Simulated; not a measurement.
# F4Si, a composed functional: a self-consistent calculation at fixed positions

Program: an electronic-structure code (development build), plane waves with its own PAW datasets. The cell is a known structure type with other elements put in, then strained and with its atoms displaced. It was generated, and needn't be a real material.

## Input

Lengths are in Å, energies in eV and positions fractional. Keys for the starting density, mixing and convergence are left out.

```yaml
crystal:
  lattice:
    - [-2.701323, 2.736916, 2.745162]
    - [2.732634, -2.760121, 2.799678]
    - [2.720373, 2.779171, -2.768367]
  atoms:
    - { symbol: F, position: [0.339521, 0.310993, 0.292375] }
    - { symbol: F, position: [0.666157, 0.022302, 0.020807] }
    - { symbol: F, position: [0.073608, 0.054792, 0.728948] }
    - { symbol: F, position: [0.052607, 0.699276, 0.028095] }
    - { symbol: Si, position: [0.969129, 0.040197, 0.940912] }
kpoints:
  mp_grid: { grid: [5, 5, 5], shift: [0.5, 0.0, 0.5] }
magnetization:
  spin_polarized: false
scf:
  occupations: { method: fermi_dirac }
  lower_state_search: "off"
hamiltonian:
  pseudopotentials: { kind: paw }
  xc: { exchange: r2scan, correlation: pbe }
basis:
  ecutwfc: 500
```

## Result

- Free energy: -3878.2132 eV per cell, -775.6426 eV per atom (its zero depends on the PAW datasets)
- Energy extrapolated to zero smearing: -3878.2132 eV per cell
- Valence electrons: 32
- k-points at the start of the run: 63
- Spin: not polarised

Electrons near each atom are the smooth valence density's integral over a sphere (radii in Å: F 0.96, Si 1.40). The spheres may overlap, only waves up to 11 Å⁻¹ are summed, and the values aren't ionic charges.

| Atom | Electrons |
|---|---|
| F 1 | 6.84 |
| F 2 | 6.82 |
| F 3 | 7.06 |
| F 4 | 6.71 |
| Si 5 | 9.07 |

Long-wave Fourier components of the smooth valence density, as its integral over the cell times exp(-iG·r), in electrons:

| h k l | d, Å | Re | Im |
|---|---|---|---|
| 0 1 -1 | 3.927 | 7.67 | -1.51 |
| 0 1 0 | 3.910 | 8.89 | -3.11 |
| 1 0 0 | 3.894 | 6.36 | -4.48 |
| 0 0 1 | 3.891 | 11.1 | -1.34 |
| 1 0 -1 | 3.866 | 6.17 | -3.18 |
| 1 -1 0 | 3.864 | 5.86 | -1.41 |
| 1 1 -1 | 2.772 | -10.4 | 2.20 |
| 1 -1 1 | 2.758 | -8.31 | 1.81 |
| 1 -1 -1 | 2.726 | -7.13 | -0.82 |
| 0 2 -1 | 2.268 | -4.00 | -11.5 |
| 1 1 0 | 2.260 | -0.79 | 9.04 |
| 0 1 -2 | 2.257 | -2.52 | 10.9 |
| 1 1 -2 | 2.256 | -2.15 | 9.92 |
| 1 -2 1 | 2.255 | -1.65 | 12.0 |

This state isn't known to be the ground state.
